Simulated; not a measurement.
# CrKP2S7, PBE: a self-consistent calculation at fixed positions

Program: an electronic-structure code (development build), plane waves with its own PAW datasets. The cell is strained, with displaced atoms. It was generated, and needn't be a real material.

## Input

Lengths are in Å, energies in eV and positions fractional. Keys for the starting density, mixing and convergence are left out.

```yaml
crystal:
  lattice:
    - [4.161214, 4.692968, -0.112929]
    - [4.209013, -4.73543, 0.040953]
    - [0.913379, 0.095883, -6.36896]
  atoms:
    - { symbol: Cr, position: [0.473945, 0.484047, 0.986477] }
    - { symbol: K, position: [0.149278, 0.894993, 0.525764] }
    - { symbol: P, position: [0.027417, 0.353047, 0.926472] }
    - { symbol: P, position: [0.67583, 0.952211, 0.070018] }
    - { symbol: S, position: [0.800352, 0.451939, 0.790104] }
    - { symbol: S, position: [0.53208, 0.171791, 0.289607] }
    - { symbol: S, position: [0.497382, 0.850468, 0.828105] }
    - { symbol: S, position: [0.14125, 0.486687, 0.181418] }
    - { symbol: S, position: [0.351971, 0.361465, 0.740388] }
    - { symbol: S, position: [0.639967, 0.680673, 0.271297] }
    - { symbol: S, position: [0.959917, 0.032597, 0.998956] }
kpoints:
  mp_grid: { grid: [3, 3, 3], shift: [0.0, 0.5, 0.0] }
magnetization:
  spin_polarized: false
scf:
  occupations: { method: fermi_dirac }
  lower_state_search: "off"
hamiltonian:
  pseudopotentials: { kind: paw }
  xc: pbe
basis:
  ecutwfc: 420
```

## Result

- Free energy: -12743.1012 eV per cell, -1158.4637 eV per atom (its zero depends on the PAW datasets)
- Energy extrapolated to zero smearing: -12742.9709 eV per cell
- Valence electrons: 75
- k-points at the start of the run: 14
- Spin: not polarised

Electrons near each atom are the smooth valence density's integral over a sphere (radii in Å: Cr 1.40, K 1.40, P 1.39, S 1.32). The spheres may overlap, only waves up to 11 Å⁻¹ are summed, and the values aren't ionic charges.

| Atom | Electrons |
|---|---|
| Cr 1 | 13.87 |
| K 2 | 7.82 |
| P 3 | 5.67 |
| P 4 | 5.79 |
| S 5 | 5.67 |
| S 6 | 5.23 |
| S 7 | 5.37 |
| S 8 | 5.45 |
| S 9 | 5.55 |
| S 10 | 5.41 |
| S 11 | 6.01 |

Long-wave Fourier components of the smooth valence density, as its integral over the cell times exp(-iG·r), in electrons:

| h k l | d, Å | Re | Im |
|---|---|---|---|
| 0 0 1 | 6.358 | 20.5 | 2.17 |
| 0 1 0 | 6.264 | -10.1 | -1.09 |
| 1 0 0 | 6.173 | -12.4 | -2.42 |
| 1 0 1 | 4.758 | -5.65 | 6.70 |
| 1 -1 0 | 4.712 | 11.3 | 3.27 |
| 0 1 1 | 4.685 | -11.2 | -8.65 |
| 0 1 -1 | 4.269 | -15.1 | -2.59 |
| 1 0 -1 | 4.160 | -11.4 | 4.28 |
| 1 1 0 | 4.137 | 7.79 | 1.09 |
| 1 -1 1 | 3.846 | 12.1 | 15.7 |
| 1 1 1 | 3.735 | 9.93 | 6.73 |
| 1 -1 -1 | 3.729 | 8.19 | 13.6 |
| 1 1 -1 | 3.251 | -1.62 | -0.54 |
| 0 0 2 | 3.179 | 5.56 | 3.50 |

This state isn't known to be the ground state.
